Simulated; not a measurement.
# Rb4Ge2Si4, a composed functional: a self-consistent calculation at fixed positions

Program: an electronic-structure code (development build), plane waves with its own PAW datasets. The cell is a known structure type with other elements put in, then strained and with its atoms displaced. It was generated, and needn't be a real material.

## Input

Lengths are in Å, energies in eV and positions fractional. Keys for the starting density, mixing and convergence are left out.

```yaml
crystal:
  lattice:
    - [-0.028597, -0.010858, 6.655911]
    - [6.751927, -3.60475, 3.304758]
    - [6.762018, 3.569749, -3.362807]
  atoms:
    - { symbol: Rb, position: [0.350938, 0.037431, 0.695321] }
    - { symbol: Rb, position: [0.638409, 0.999669, 0.305017] }
    - { symbol: Rb, position: [0.167672, 0.678634, 0.013968] }
    - { symbol: Rb, position: [0.838046, 0.315464, 0.989734] }
    - { symbol: Ge, position: [0.198777, 0.522252, 0.485122] }
    - { symbol: Ge, position: [0.712537, 0.501272, 0.484341] }
    - { symbol: Si, position: [0.351527, 0.785064, 0.443912] }
    - { symbol: Si, position: [0.655099, 0.242776, 0.572014] }
    - { symbol: Si, position: [0.155661, 0.464391, 0.752898] }
    - { symbol: Si, position: [0.803688, 0.588616, 0.194534] }
kpoints:
  mp_grid: { grid: [4, 3, 3], shift: [0.0, 0.0, 0.5] }
magnetization:
  spin_polarized: false
scf:
  occupations: { method: fermi_dirac }
  lower_state_search: "off"
hamiltonian:
  pseudopotentials: { kind: paw }
  xc: { exchange: r2scan, correlation: pbesol }
basis:
  ecutwfc: 500
```

## Result

- Free energy: -24317.9632 eV per cell, -2431.7963 eV per atom (its zero depends on the PAW datasets)
- Energy extrapolated to zero smearing: -24317.8526 eV per cell
- Valence electrons: 80
- k-points at the start of the run: 19
- Spin: not polarised

Electrons near each atom are the smooth valence density's integral over a sphere (radii in Å: Rb 1.40, Ge 1.40, Si 1.40). The spheres may overlap, only waves up to 11 Å⁻¹ are summed, and the values aren't ionic charges.

| Atom | Electrons |
|---|---|
| Rb 1 | 7.49 |
| Rb 2 | 7.50 |
| Rb 3 | 7.49 |
| Rb 4 | 7.50 |
| Ge 5 | 13.09 |
| Ge 6 | 13.10 |
| Si 7 | 3.06 |
| Si 8 | 3.20 |
| Si 9 | 3.16 |
| Si 10 | 3.09 |

Long-wave Fourier components of the smooth valence density, as its integral over the cell times exp(-iG·r), in electrons:

| h k l | d, Å | Re | Im |
|---|---|---|---|
| 0 1 1 | 6.757 | 20.2 | 0.72 |
| 0 1 0 | 6.343 | -21.8 | 0.98 |
| 0 0 1 | 6.316 | -20.3 | -2.10 |
| 1 0 -1 | 5.991 | -0.14 | -0.17 |
| 1 1 0 | 5.950 | -1.56 | 0.64 |
| 1 1 -1 | 4.884 | 1.06 | 0.06 |
| 1 0 0 | 4.868 | -1.09 | 0.25 |
| 1 -1 -1 | 3.968 | -8.96 | 0.70 |
| 1 0 -2 | 3.963 | 12.1 | 0.78 |
| 1 2 0 | 3.953 | -14.6 | -0.08 |
| 1 1 1 | 3.931 | 9.60 | -0.94 |
| 0 2 1 | 3.822 | -28.7 | 0.72 |
| 0 1 2 | 3.804 | -31.9 | -0.50 |
| 1 -1 -2 | 3.745 | -2.23 | 0.97 |

This state isn't known to be the ground state.
